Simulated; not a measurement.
# Th2N3, r2SCAN: a self-consistent calculation at fixed positions

Program: an electronic-structure code (development build), plane waves with its own PAW datasets. The cell is strained, with displaced atoms. It was generated, and needn't be a real material.

## Input

Lengths are in Å, energies in eV and positions fractional. Keys for the starting density, mixing and convergence are left out.

```yaml
crystal:
  lattice:
    - [1.966642, 3.386646, -0.017774]
    - [-1.983141, 3.396172, 0.018689]
    - [-0.058039, 0.000841, 6.274471]
  atoms:
    - { symbol: Th, position: [0.315403, 0.350367, 0.235738] }
    - { symbol: Th, position: [0.673388, 0.642518, 0.76333] }
    - { symbol: "N", position: [0.015265, 0.988642, 0.002411] }
    - { symbol: "N", position: [0.326791, 0.332723, 0.655493] }
    - { symbol: "N", position: [0.661936, 0.656188, 0.364326] }
kpoints:
  mp_grid: { grid: [5, 5, 3], shift: [0.0, 0.0, 0.0] }
magnetization:
  spin_polarized: false
scf:
  occupations: { method: fermi_dirac, width: 0.0554 }
  lower_state_search: "off"
hamiltonian:
  pseudopotentials: { kind: paw }
  xc: r2scan
basis:
  ecutwfc: 500
```

## Result

- Free energy: -27651.0384 eV per cell, -5530.2077 eV per atom (its zero depends on the PAW datasets)
- Energy extrapolated to zero smearing: -27651.0173 eV per cell
- Valence electrons: 39
- k-points at the start of the run: 38
- Spin: not polarised

Electrons near each atom are the smooth valence density's integral over a sphere (radii in Å: Th 1.40, N 1.02). The spheres may overlap, only waves up to 11 Å⁻¹ are summed, and the values aren't ionic charges.

| Atom | Electrons |
|---|---|
| Th 1 | 8.58 |
| Th 2 | 8.63 |
| N 3 | 4.75 |
| N 4 | 4.88 |
| N 5 | 4.87 |

Long-wave Fourier components of the smooth valence density, as its integral over the cell times exp(-iG·r), in electrons:

| h k l | d, Å | Re | Im |
|---|---|---|---|
| 0 0 1 | 6.274 | 0.49 | 0.30 |
| 0 1 0 | 3.420 | -6.16 | 0.02 |
| 1 0 0 | 3.406 | -4.16 | -0.65 |
| 1 1 0 | 3.391 | -4.18 | -0.62 |
| 0 0 2 | 3.137 | -6.61 | 0.09 |
| 0 1 1 | 3.023 | 4.04 | -0.17 |
| 1 0 -1 | 3.013 | 7.55 | -0.34 |
| 1 1 1 | 2.984 | 7.16 | 0.22 |
| 1 1 -1 | 2.983 | 3.36 | 0.51 |
| 0 1 -1 | 2.983 | 6.71 | 0.18 |
| 1 0 1 | 2.974 | 3.36 | -0.86 |
| 0 1 2 | 2.330 | 0.91 | 0.48 |
| 1 0 -2 | 2.326 | 10.1 | 0.71 |
| 1 1 2 | 2.303 | 10.1 | -0.27 |

This state isn't known to be the ground state.
